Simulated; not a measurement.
# Ba2O4Cl2Sb2Br, PBEsol: a self-consistent calculation at fixed positions

Program: an electronic-structure code (development build), plane waves with its own PAW datasets. The cell is a crystal's, with a point defect. It was generated, and needn't be a real material.

## Input

Lengths are in Å, energies in eV and positions fractional. Keys for the starting density, mixing and convergence are left out.

```yaml
crystal:
  lattice:
    - [6.187676, -0.054121, 0.083719]
    - [3.153025, -6.726686, 0.051166]
    - [-0.078924, 0.008022, -5.806976]
  atoms:
    - { symbol: Ba, position: [0.866557, 0.267682, 0.752404] }
    - { symbol: Ba, position: [0.138082, 0.737345, 0.248667] }
    - { symbol: O, position: [0.29681, 0.989797, 0.004031] }
    - { symbol: O, position: [0.714787, 0.002499, 0.488395] }
    - { symbol: O, position: [0.719094, 0.99686, 0.002591] }
    - { symbol: O, position: [0.272664, 0.010166, 0.485208] }
    - { symbol: Cl, position: [0.24355, 0.49847, 0.750196] }
    - { symbol: Cl, position: [0.738182, 0.483678, 0.238885] }
    - { symbol: Sb, position: [0.572134, 0.84767, 0.737507] }
    - { symbol: Sb, position: [0.424389, 0.151653, 0.243054] }
    - { symbol: Br, position: [0.667864, 0.729935, 0.08742] }
kpoints:
  mp_grid: { grid: [3, 3, 3], shift: [0.5, 0.0, 0.5] }
magnetization:
  spin_polarized: false
scf:
  occupations: { method: fermi_dirac }
  lower_state_search: "off"
hamiltonian:
  pseudopotentials: { kind: paw }
  xc: pbesol
basis:
  ecutwfc: 420
```

## Result

- Free energy: -31643.3118 eV per cell, -2876.6647 eV per atom (its zero depends on the PAW datasets)
- Energy extrapolated to zero smearing: -31643.2576 eV per cell
- Valence electrons: 95
- k-points at the start of the run: 14
- Spin: not polarised

Electrons near each atom are the smooth valence density's integral over a sphere (radii in Å: Ba 1.40, O 0.95, Cl 1.28, Sb 1.40, Br 1.40). The spheres may overlap, only waves up to 11 Å⁻¹ are summed, and the values aren't ionic charges.

| Atom | Electrons |
|---|---|
| Ba 1 | 7.30 |
| Ba 2 | 7.33 |
| O 3 | 5.61 |
| O 4 | 5.56 |
| O 5 | 5.59 |
| O 6 | 5.56 |
| Cl 7 | 6.16 |
| Cl 8 | 6.61 |
| Sb 9 | 13.33 |
| Sb 10 | 13.03 |
| Br 11 | 7.19 |

Long-wave Fourier components of the smooth valence density, as its integral over the cell times exp(-iG·r), in electrons:

| h k l | d, Å | Re | Im |
|---|---|---|---|
| 0 1 0 | 6.699 | 23.7 | 5.14 |
| 0 0 1 | 5.805 | 4.72 | -3.85 |
| 1 1 0 | 5.654 | -20.6 | -3.55 |
| 1 0 0 | 5.579 | -20.5 | 4.16 |
| 0 1 -1 | 4.392 | 4.00 | 4.71 |
| 0 1 1 | 4.382 | -6.22 | 2.23 |
| 1 1 -1 | 4.104 | -9.49 | -2.60 |
| 1 0 -1 | 4.070 | 4.30 | 1.26 |
| 1 1 1 | 3.999 | 4.24 | -1.03 |
| 1 0 1 | 3.976 | -8.04 | 4.73 |
| 1 2 0 | 3.651 | -12.1 | -2.74 |
| 1 -1 0 | 3.591 | -11.0 | 1.61 |
| 0 2 0 | 3.349 | 9.14 | 0.28 |
| 1 2 -1 | 3.116 | -26.4 | -1.18 |

This state isn't known to be the ground state.
